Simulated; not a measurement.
# Ga2O2Sr, r2SCAN with spin-orbit coupling: a self-consistent calculation at fixed positions

Program: an electronic-structure code (development build), plane waves with its own PAW datasets. The cell is a known structure type with other elements put in, then strained and with its atoms displaced. It was generated, and needn't be a real material.

## Input

Lengths are in Å, energies in eV and positions fractional. Keys for the starting density, mixing and convergence are left out.

```yaml
crystal:
  lattice:
    - [2.321271, 3.905773, -0.014781]
    - [-2.112742, 3.785379, -0.08711]
    - [0.077364, -0.062922, 4.902395]
  atoms:
    - { symbol: Ga, position: [0.259168, 0.360449, 0.438549] }
    - { symbol: Ga, position: [0.669927, 0.674034, 0.521509] }
    - { symbol: O, position: [0.343543, 0.391692, 0.126027] }
    - { symbol: O, position: [0.685538, 0.71519, 0.927811] }
    - { symbol: Sr, position: [0.957762, 0.036341, 0.020159] }
kpoints:
  mp_grid: { grid: [5, 5, 4], shift: [0.0, 0.5, 0.5] }
magnetization:
  noncollinear: true
  spin_orbit: true
scf:
  occupations: { method: fermi_dirac }
hamiltonian:
  pseudopotentials: { kind: paw_fr }
  xc: r2scan
basis:
  ecutwfc: 500
```

## Result

- Free energy: -12264.1005 eV per cell, -2452.8201 eV per atom (its zero depends on the PAW datasets)
- Energy extrapolated to zero smearing: -12264.0771 eV per cell
- Valence electrons: 48
- k-points at the start of the run: 50
- Spin: spinor wavefunctions, with every site's spin moment under 0.01 μB

Electrons near each atom are the smooth valence density's integral over a sphere (radii in Å: Ga 1.40, O 0.95, Sr 1.40). The spheres may overlap, only waves up to 11 Å⁻¹ are summed, and the values aren't ionic charges.

| Atom | Electrons |
|---|---|
| Ga 1 | 13.20 |
| Ga 2 | 12.13 |
| O 3 | 5.82 |
| O 4 | 5.62 |
| Sr 5 | 8.11 |

Long-wave Fourier components of the smooth valence density, as its integral over the cell times exp(-iG·r), in electrons:

| h k l | d, Å | Re | Im |
|---|---|---|---|
| 0 0 1 | 4.899 | -5.17 | -5.04 |
| 1 0 0 | 3.930 | -4.63 | 0.80 |
| 1 1 0 | 3.840 | -11.9 | 0.80 |
| 0 1 0 | 3.748 | -10.5 | 1.66 |
| 1 0 1 | 3.089 | -2.93 | 2.96 |
| 1 1 -1 | 3.063 | 4.58 | 2.92 |
| 1 0 -1 | 3.043 | 14.8 | 2.83 |
| 0 1 -1 | 3.038 | 18.6 | -3.71 |
| 1 1 1 | 2.983 | 19.8 | 2.58 |
| 0 1 1 | 2.919 | 2.76 | 2.56 |
| 0 0 2 | 2.450 | 19.5 | 1.78 |
| 2 1 0 | 2.271 | 22.1 | 1.94 |
| 1 -1 0 | 2.214 | 22.6 | 7.65 |
| 1 2 0 | 2.165 | 22.2 | -5.07 |

This state isn't known to be the ground state.
